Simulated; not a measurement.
# Li2Cs2Se6Zn2, PBE: a self-consistent calculation at fixed positions

Program: an electronic-structure code (development build), plane waves with its own PAW datasets. The cell is disordered. It was generated, and needn't be a real material.

## Input

Lengths are in Å, energies in eV and positions fractional. Keys for the starting density, mixing and convergence are left out.

```yaml
crystal:
  lattice:
    - [5.904717, -0.205526, -0.359573]
    - [-0.326469, 7.019225, 0.946131]
    - [-1.044632, -0.178263, 7.915921]
  atoms:
    - { symbol: Li, position: [0.564277, 0.762837, 0.150963] }
    - { symbol: Li, position: [0.602095, 0.168163, 0.769826] }
    - { symbol: Cs, position: [0.121829, 0.770115, 0.378267] }
    - { symbol: Cs, position: [0.096759, 0.926638, 0.857746] }
    - { symbol: Se, position: [0.880828, 0.165304, 0.135335] }
    - { symbol: Se, position: [0.597274, 0.438281, 0.015041] }
    - { symbol: Se, position: [0.861086, 0.476356, 0.668366] }
    - { symbol: Se, position: [0.492463, 0.433391, 0.35698] }
    - { symbol: Se, position: [0.311473, 0.445762, 0.713917] }
    - { symbol: Se, position: [0.451599, 0.126415, 0.191626] }
    - { symbol: Zn, position: [0.676807, 0.997333, 0.498561] }
    - { symbol: Zn, position: [0.034099, 0.271003, 0.448259] }
kpoints:
  mp_grid: { grid: [3, 3, 3], shift: [0.5, 0.0, 0.0] }
magnetization:
  spin_polarized: false
scf:
  occupations: { method: fermi_dirac }
  lower_state_search: "off"
hamiltonian:
  pseudopotentials: { kind: paw }
  xc: pbe
basis:
  ecutwfc: 420
```

## Result

- Free energy: -51204.6776 eV per cell, -4267.0565 eV per atom (its zero depends on the PAW datasets)
- Energy extrapolated to zero smearing: -51204.5791 eV per cell
- Valence electrons: 144
- k-points at the start of the run: 14
- Spin: not polarised

Electrons near each atom are the smooth valence density's integral over a sphere (radii in Å: Li 1.40, Cs 1.40, Se 1.40, Zn 1.40). The spheres may overlap, only waves up to 11 Å⁻¹ are summed, and the values aren't ionic charges.

| Atom | Electrons |
|---|---|
| Li 1 | 2.51 |
| Li 2 | 2.54 |
| Cs 3 | 6.71 |
| Cs 4 | 6.70 |
| Se 5 | 14.91 |
| Se 6 | 14.90 |
| Se 7 | 14.83 |
| Se 8 | 14.85 |
| Se 9 | 14.87 |
| Se 10 | 14.99 |
| Zn 11 | 11.02 |
| Zn 12 | 10.98 |

Long-wave Fourier components of the smooth valence density, as its integral over the cell times exp(-iG·r), in electrons:

| h k l | d, Å | Re | Im |
|---|---|---|---|
| 0 0 1 | 7.801 | -10.7 | -13.3 |
| 0 1 0 | 7.026 | -19.6 | -42.2 |
| 1 0 0 | 5.798 | -13.8 | 12.3 |
| 0 1 1 | 5.506 | -7.23 | -26.4 |
| 1 0 -1 | 5.120 | -15.4 | -11.9 |
| 0 1 -1 | 4.975 | 20.6 | 19.9 |
| 1 -1 0 | 4.629 | 4.28 | -2.38 |
| 1 -1 -1 | 4.412 | 7.31 | -17.5 |
| 1 1 0 | 4.330 | 19.5 | 9.37 |
| 1 0 1 | 4.295 | -5.00 | 20.3 |
| 1 1 -1 | 3.909 | 19.1 | 3.17 |
| 0 0 2 | 3.900 | -5.54 | -13.8 |
| 1 1 1 | 3.674 | 18.8 | -17.6 |
| 1 -1 1 | 3.655 | 3.46 | -19.3 |

This state isn't known to be the ground state.
